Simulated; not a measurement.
# Pb2In2I2O3Co, a composed functional: a self-consistent calculation at fixed positions

Program: an electronic-structure code (development build), plane waves with its own PAW datasets. The cell is a crystal's, with a point defect. It was generated, and needn't be a real material.

## Input

Lengths are in Å, energies in eV and positions fractional. Keys for the starting density, mixing and convergence are left out.

```yaml
crystal:
  lattice:
    - [-5.908589, 0.019899, -0.003653]
    - [0.019715, -5.763807, -0.005414]
    - [2.958328, -0.003917, 6.417493]
  atoms:
    - { symbol: Pb, position: [0.394103, 0.758322, 0.803504] }
    - { symbol: Pb, position: [0.628267, 0.263648, 0.241401] }
    - { symbol: In, position: [0.105116, 0.742693, 0.188762] }
    - { symbol: In, position: [0.916989, 0.269446, 0.821422] }
    - { symbol: I, position: [0.762896, 0.767458, 0.479886] }
    - { symbol: I, position: [0.260662, 0.260708, 0.507695] }
    - { symbol: O, position: [0.741716, 0.986914, 0.010452] }
    - { symbol: O, position: [0.236165, 0.507097, 0.005663] }
    - { symbol: Co, position: [0.26716, 0.996861, 0.014388] }
    - { symbol: O, position: [0.760146, 0.498654, 0.004056] }
kpoints:
  mp_grid: { grid: [4, 3, 3], shift: [0.5, 0.0, 0.5] }
magnetization:
  spin_polarized: false
scf:
  occupations: { method: fermi_dirac, width: 0.0134 }
  lower_state_search: "off"
hamiltonian:
  pseudopotentials: { kind: paw }
  xc:
    exchange: { pbe: { weight: 1.0, kappa: 0.673, mu: 0.2622 } }
    correlation: lyp
basis:
  ecutwfc: 420
```

## Result

- Free energy: -57090.3398 eV per cell, -5709.0340 eV per atom (its zero depends on the PAW datasets)
- Energy extrapolated to zero smearing: -57090.3357 eV per cell
- Valence electrons: 123
- k-points at the start of the run: 18
- Spin: not polarised

Electrons near each atom are the smooth valence density's integral over a sphere (radii in Å: Pb 1.40, In 1.40, I 1.40, O 0.95, Co 1.39). The spheres may overlap, only waves up to 11 Å⁻¹ are summed, and the values aren't ionic charges.

| Atom | Electrons |
|---|---|
| Pb 1 | 12.00 |
| Pb 2 | 11.93 |
| In 3 | 11.40 |
| In 4 | 11.35 |
| I 5 | 15.11 |
| I 6 | 15.10 |
| O 7 | 5.49 |
| O 8 | 5.56 |
| Co 9 | 16.73 |
| O 10 | 5.53 |

Long-wave Fourier components of the smooth valence density, as its integral over the cell times exp(-iG·r), in electrons:

| h k l | d, Å | Re | Im |
|---|---|---|---|
| 0 0 1 | 6.416 | 16.8 | -4.22 |
| 0 1 0 | 5.764 | 8.34 | 1.02 |
| 1 0 -1 | 5.369 | -2.54 | -11.3 |
| 1 0 0 | 5.364 | 0.22 | -9.73 |
| 0 1 -1 | 4.292 | 7.58 | 4.10 |
| 0 1 1 | 4.284 | 8.58 | 2.37 |
| 1 -1 0 | 3.940 | -1.72 | -8.21 |
| 1 -1 -1 | 3.939 | -6.56 | -6.92 |
| 1 1 -1 | 3.918 | 0.62 | -13.2 |
| 1 1 0 | 3.913 | -5.14 | -7.77 |
| 1 0 -2 | 3.467 | 9.80 | -7.57 |
| 1 0 1 | 3.462 | 5.68 | -9.92 |
| 0 0 2 | 3.208 | 23.0 | 2.90 |
| 1 -1 1 | 2.975 | -50.3 | -6.21 |

This state isn't known to be the ground state.
